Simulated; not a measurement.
# Be2Br4, r2SCAN with spin-orbit coupling: a self-consistent calculation at fixed positions

Program: an electronic-structure code (development build), plane waves with its own PAW datasets. The cell is a crystal's, with a point defect. It was generated, and needn't be a real material.

## Input

Lengths are in Å, energies in eV and positions fractional. Keys for the starting density, mixing and convergence are left out.

```yaml
crystal:
  lattice:
    - [0.004279, 0.016947, 5.475724]
    - [5.653732, 0.01017, 0.0043]
    - [2.834227, 5.218267, -2.719806]
  atoms:
    - { symbol: Be, position: [0.119556, 0.122547, 0.206585] }
    - { symbol: Br, position: [0.895497, 0.861929, 0.784659] }
    - { symbol: Br, position: [0.388168, 0.302689, 0.79958] }
    - { symbol: Br, position: [0.608495, 0.703953, 0.211856] }
    - { symbol: Be, position: [0.217853, 0.038872, 0.964763] }
    - { symbol: Br, position: [0.712254, 0.014805, 0.996881] }
kpoints:
  mp_grid: { grid: [4, 4, 4], shift: [0.5, 0.0, 0.0] }
magnetization:
  noncollinear: true
  spin_orbit: true
scf:
  occupations: { method: fermi_dirac }
hamiltonian:
  pseudopotentials: { kind: paw_fr }
  xc: r2scan
basis:
  ecutwfc: 500
```

## Result

- Free energy: -11331.0079 eV per cell, -1888.5013 eV per atom (its zero depends on the PAW datasets)
- Energy extrapolated to zero smearing: -11330.9434 eV per cell
- Valence electrons: 32
- k-points at the start of the run: 32
- Spin: spinor wavefunctions, with every site's spin moment under 0.01 μB

Electrons near each atom are the smooth valence density's integral over a sphere (radii in Å: Be 1.31, Br 1.40). The spheres may overlap, only waves up to 11 Å⁻¹ are summed, and the values aren't ionic charges.

| Atom | Electrons |
|---|---|
| Be 1 | 1.44 |
| Br 2 | 6.25 |
| Br 3 | 6.79 |
| Br 4 | 6.62 |
| Be 5 | 2.51 |
| Br 6 | 7.40 |

Long-wave Fourier components of the smooth valence density, as its integral over the cell times exp(-iG·r), in electrons:

| h k l | d, Å | Re | Im |
|---|---|---|---|
| 0 0 1 | 5.222 | 10.6 | 4.17 |
| 0 1 1 | 4.979 | 10.7 | 2.06 |
| 0 1 0 | 4.964 | 7.19 | 2.44 |
| 1 0 0 | 4.862 | -3.60 | 5.63 |
| 1 0 -1 | 4.837 | -4.10 | 0.21 |
| 1 1 0 | 3.936 | -3.43 | 6.42 |
| 1 -1 -1 | 3.930 | -2.92 | -0.56 |
| 1 1 1 | 3.154 | -10.0 | 3.23 |
| 1 -1 0 | 3.143 | 8.07 | 1.71 |
| 1 -1 -2 | 3.137 | -10.1 | 1.45 |
| 1 1 -1 | 3.133 | 7.89 | 2.77 |
| 0 1 2 | 2.969 | 4.33 | -1.80 |
| 0 1 -1 | 2.959 | 0.45 | -1.72 |
| 1 0 1 | 2.946 | 0.35 | 4.24 |

A later search on this cell and these settings reached a lower state, so the state above isn't the ground state.
